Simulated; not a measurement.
# F6TiBe2, PBE with on-site exact exchange: a self-consistent calculation at fixed positions

Program: an electronic-structure code (development build), plane waves with its own PAW datasets. The cell is a known structure type with other elements put in, at an estimated volume. It was generated, and needn't be a real material.

## Input

Lengths are in Å, energies in eV and positions fractional. Keys for the starting density, mixing and convergence are left out.

```yaml
crystal:
  lattice:
    - [4.89945422, 0.0, 0.0]
    - [-2.44972711, 4.24305565, 0.0]
    - [0.0, 0.0, 3.99157657]
  symmetry: { detect: false, time_reversal: true }
  atoms:
    - { symbol: F, position: [0.156, 0.844, 0.244] }
    - { symbol: F, position: [0.156, 0.312, 0.244] }
    - { symbol: F, position: [0.688, 0.844, 0.244] }
    - { symbol: F, position: [0.844, 0.156, 0.756] }
    - { symbol: F, position: [0.312, 0.156, 0.756] }
    - { symbol: F, position: [0.844, 0.688, 0.756] }
    - { symbol: Ti, position: [0.0, 0.0, 0.0], spin: 1.0 }
    - { symbol: Be, position: [0.3333, 0.6667, 0.7] }
    - { symbol: Be, position: [0.6667, 0.3333, 0.3] }
kpoints:
  mp_grid: { grid: [4, 4, 5], shift: [0.0, 0.0, 0.0] }
magnetization:
  spin_polarized: true
scf:
  occupations: { method: fermi_dirac }
  lower_state_search: standard
hamiltonian:
  pseudopotentials: { kind: paw }
  xc: pbe
  hubbard:
    projectors: all-electron-ortho-atomic
    sites: [{ species: Ti, l: d, exx: { coeff: 0.17 } }]
basis:
  ecutwfc: 420
```

## Result

- Free energy: -7525.8747 eV per cell, -836.2083 eV per atom (its zero depends on the PAW datasets)
- Energy extrapolated to zero smearing: -7525.8718 eV per cell
- Valence electrons: 58
- k-points at the start of the run: 42
- Spin: collinear
- Total spin moment of the cell: about 0.0 μB

Electrons near each atom are the smooth valence density's integral over a sphere (radii in Å: F 0.96, Ti 1.40, Be 1.31). The spheres may overlap, only waves up to 11 Å⁻¹ are summed, and the values aren't ionic charges. The spin moments are the program's own, from other spheres that don't overlap.

| Atom | Electrons | Spin moment, μB |
|---|---|---|
| F 1 | 6.90 | 0.00 |
| F 2 | 6.90 | 0.00 |
| F 3 | 6.90 | 0.00 |
| F 4 | 6.90 | 0.00 |
| F 5 | 6.90 | 0.00 |
| F 6 | 6.90 | 0.00 |
| Ti 7 | 17.33 | 0.00 |
| Be 8 | 1.09 | -0.42 |
| Be 9 | 1.09 | 0.42 |

Eigenvalues of the Hubbard occupation matrices (spin up; spin down):

- Ti 7 3d: 0.20 0.20 0.20 0.28 0.28; 0.20 0.20 0.20 0.28 0.28

Long-wave Fourier components of the smooth valence density, as its integral over the cell times exp(-iG·r), in electrons:

| h k l | d, Å | Re | Im |
|---|---|---|---|
| 0 1 0 | 4.243 | 17.2 | 0.00 |
| 1 0 0 | 4.243 | 17.2 | 0.00 |
| 1 -1 0 | 4.243 | 17.2 | 0.00 |
| 0 0 1 | 3.992 | 9.67 | 0.00 |
| 0 1 1 | 2.907 | 14.7 | 0.00 |
| 1 0 -1 | 2.907 | 14.7 | 0.00 |
| 1 -1 1 | 2.907 | 14.7 | 0.00 |
| 1 1 0 | 2.450 | -2.89 | 0.00 |
| 1 -2 0 | 2.450 | -2.89 | 0.00 |
| 2 -1 0 | 2.450 | -2.89 | 0.00 |
| 0 2 0 | 2.122 | -7.38 | 0.00 |
| 2 0 0 | 2.122 | -7.38 | 0.00 |
| 2 -2 0 | 2.122 | -7.39 | 0.00 |
| 1 1 1 | 2.088 | 4.84 | 0.00 |

This state isn't known to be the ground state.
